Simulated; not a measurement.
# F6LuCs2Na, r2SCAN: a self-consistent calculation at fixed positions

Program: an electronic-structure code (development build), plane waves with its own PAW datasets. The cell is a known structure type with other elements put in, at an estimated volume. It was generated, and needn't be a real material.

## Input

Lengths are in Å, energies in eV and positions fractional. Keys for the starting density, mixing and convergence are left out.

```yaml
crystal:
  lattice:
    - [0.0, 4.533296, 4.533296]
    - [4.533296, 0.0, 4.533296]
    - [4.533296, 4.533296, 0.0]
  atoms:
    - { symbol: F, position: [0.75, 0.25, 0.25] }
    - { symbol: F, position: [0.25, 0.75, 0.25] }
    - { symbol: F, position: [0.25, 0.75, 0.75] }
    - { symbol: F, position: [0.75, 0.25, 0.75] }
    - { symbol: F, position: [0.25, 0.25, 0.75] }
    - { symbol: F, position: [0.75, 0.75, 0.25] }
    - { symbol: Lu, position: [0.0, 0.0, 0.0] }
    - { symbol: Cs, position: [0.25, 0.25, 0.25] }
    - { symbol: Cs, position: [0.75, 0.75, 0.75] }
    - { symbol: Na, position: [0.5, 0.5, 0.5] }
kpoints:
  mp_grid: { grid: [4, 4, 4], shift: [0.0, 0.0, 0.0] }
magnetization:
  spin_polarized: false
scf:
  occupations: { method: gaussian, width: 0.1156 }
  lower_state_search: "off"
hamiltonian:
  pseudopotentials: { kind: paw }
  xc: r2scan
basis:
  ecutwfc: 500
```

## Result

- Free energy: -32480.5767 eV per cell, -3248.0577 eV per atom (its zero depends on the PAW datasets)
- Energy extrapolated to zero smearing: -32480.5767 eV per cell
- Valence electrons: 94
- k-points at the start of the run: 8
- Spin: not polarised

Electrons near each atom are the smooth valence density's integral over a sphere (radii in Å: F 0.96, Lu 1.40, Cs 1.40, Na 1.40). The spheres may overlap, only waves up to 11 Å⁻¹ are summed, and the values aren't ionic charges.

| Atom | Electrons |
|---|---|
| F 1 | 6.72 |
| F 2 | 6.72 |
| F 3 | 6.72 |
| F 4 | 6.72 |
| F 5 | 6.72 |
| F 6 | 6.72 |
| Lu 7 | 22.76 |
| Cs 8 | 6.70 |
| Cs 9 | 6.70 |
| Na 10 | 8.44 |

Long-wave Fourier components of the smooth valence density, as its integral over the cell times exp(-iG·r), in electrons:

| h k l | d, Å | Re | Im |
|---|---|---|---|
| 0 0 1 | 5.235 | 13.4 | 0.00 |
| 0 1 0 | 5.235 | 13.4 | 0.00 |
| 1 0 0 | 5.235 | 13.4 | 0.00 |
| 1 1 1 | 5.235 | 13.4 | 0.00 |
| 0 1 1 | 4.533 | 30.2 | 0.00 |
| 1 0 1 | 4.533 | 30.2 | 0.00 |
| 1 1 0 | 4.533 | 30.2 | 0.00 |
| 0 1 -1 | 3.205 | 19.9 | 0.00 |
| 1 0 -1 | 3.205 | 19.9 | 0.00 |
| 1 1 2 | 3.205 | 19.9 | 0.00 |
| 1 2 1 | 3.205 | 19.9 | 0.00 |
| 1 -1 0 | 3.205 | 19.9 | 0.00 |
| 2 1 1 | 3.205 | 19.9 | 0.00 |
| 0 1 2 | 2.734 | 9.85 | 0.00 |

This state isn't known to be the ground state.
